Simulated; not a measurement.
# Si4Ni4Y2, a composed functional: a self-consistent calculation at fixed positions

Program: an electronic-structure code (development build), plane waves with its own PAW datasets. The cell is strained, with displaced atoms. It was generated, and needn't be a real material.

## Input

Lengths are in Å, energies in eV and positions fractional. Keys for the starting density, mixing and convergence are left out.

```yaml
crystal:
  lattice:
    - [-1.980185, 2.071154, 4.758979]
    - [3.955371, -0.030781, 0.010688]
    - [1.918623, 5.917622, -4.661857]
  atoms:
    - { symbol: Si, position: [0.049102, 0.373319, 0.305933] }
    - { symbol: Si, position: [0.567341, 0.376865, 0.817562] }
    - { symbol: Si, position: [0.45931, 0.625941, 0.188236] }
    - { symbol: Si, position: [0.947794, 0.628193, 0.691448] }
    - { symbol: Ni, position: [0.099201, 0.224098, 0.637839] }
    - { symbol: Ni, position: [0.639148, 0.260504, 0.140773] }
    - { symbol: Ni, position: [0.390946, 0.758679, 0.87416] }
    - { symbol: Ni, position: [0.87252, 0.707395, 0.387894] }
    - { symbol: "Y", position: [0.989863, 0.012732, 0.982784] }
    - { symbol: "Y", position: [0.507676, 0.029531, 0.529651] }
kpoints:
  mp_grid: { grid: [4, 5, 3], shift: [0.0, 0.0, 0.0] }
magnetization:
  spin_polarized: false
scf:
  occupations: { method: gaussian, width: 0.0413 }
  lower_state_search: "off"
hamiltonian:
  pseudopotentials: { kind: paw }
  xc:
    exchange: { pbe: { weight: 1.0, kappa: 0.535, mu: 0.1259 } }
    correlation: lyp
basis:
  ecutwfc: 420
```

## Result

- Free energy: -33255.2795 eV per cell, -3325.5279 eV per atom (its zero depends on the PAW datasets)
- Energy extrapolated to zero smearing: -33255.2746 eV per cell
- Valence electrons: 110
- k-points at the start of the run: 31
- Spin: not polarised

Electrons near each atom are the smooth valence density's integral over a sphere (radii in Å: Si 1.40, Ni 1.38, Y 1.40). The spheres may overlap, only waves up to 11 Å⁻¹ are summed, and the values aren't ionic charges.

| Atom | Electrons |
|---|---|
| Si 1 | 3.73 |
| Si 2 | 3.83 |
| Si 3 | 3.77 |
| Si 4 | 4.03 |
| Ni 5 | 18.07 |
| Ni 6 | 18.14 |
| Ni 7 | 18.07 |
| Ni 8 | 18.09 |
| Y 9 | 8.98 |
| Y 10 | 8.97 |

Long-wave Fourier components of the smooth valence density, as its integral over the cell times exp(-iG·r), in electrons:

| h k l | d, Å | Re | Im |
|---|---|---|---|
| 0 0 1 | 7.296 | -0.85 | 3.62 |
| 1 0 0 | 5.016 | 1.54 | 5.76 |
| 1 0 -1 | 4.739 | -48.2 | -3.12 |
| 1 0 1 | 3.713 | 7.34 | -0.41 |
| 0 1 0 | 3.657 | 6.19 | -2.03 |
| 0 0 2 | 3.648 | 4.19 | -0.63 |
| 1 -1 -1 | 3.643 | 13.5 | 2.27 |
| 1 -1 0 | 3.509 | -2.69 | -1.67 |
| 0 1 1 | 3.473 | 0.05 | 7.63 |
| 1 0 -2 | 3.393 | 0.38 | 1.74 |
| 0 1 -1 | 3.098 | 2.64 | -6.78 |
| 1 -1 -2 | 3.056 | 0.42 | -2.40 |
| 1 -1 1 | 2.832 | -38.9 | 8.46 |
| 0 1 2 | 2.788 | -39.8 | 0.69 |

This state isn't known to be the ground state.
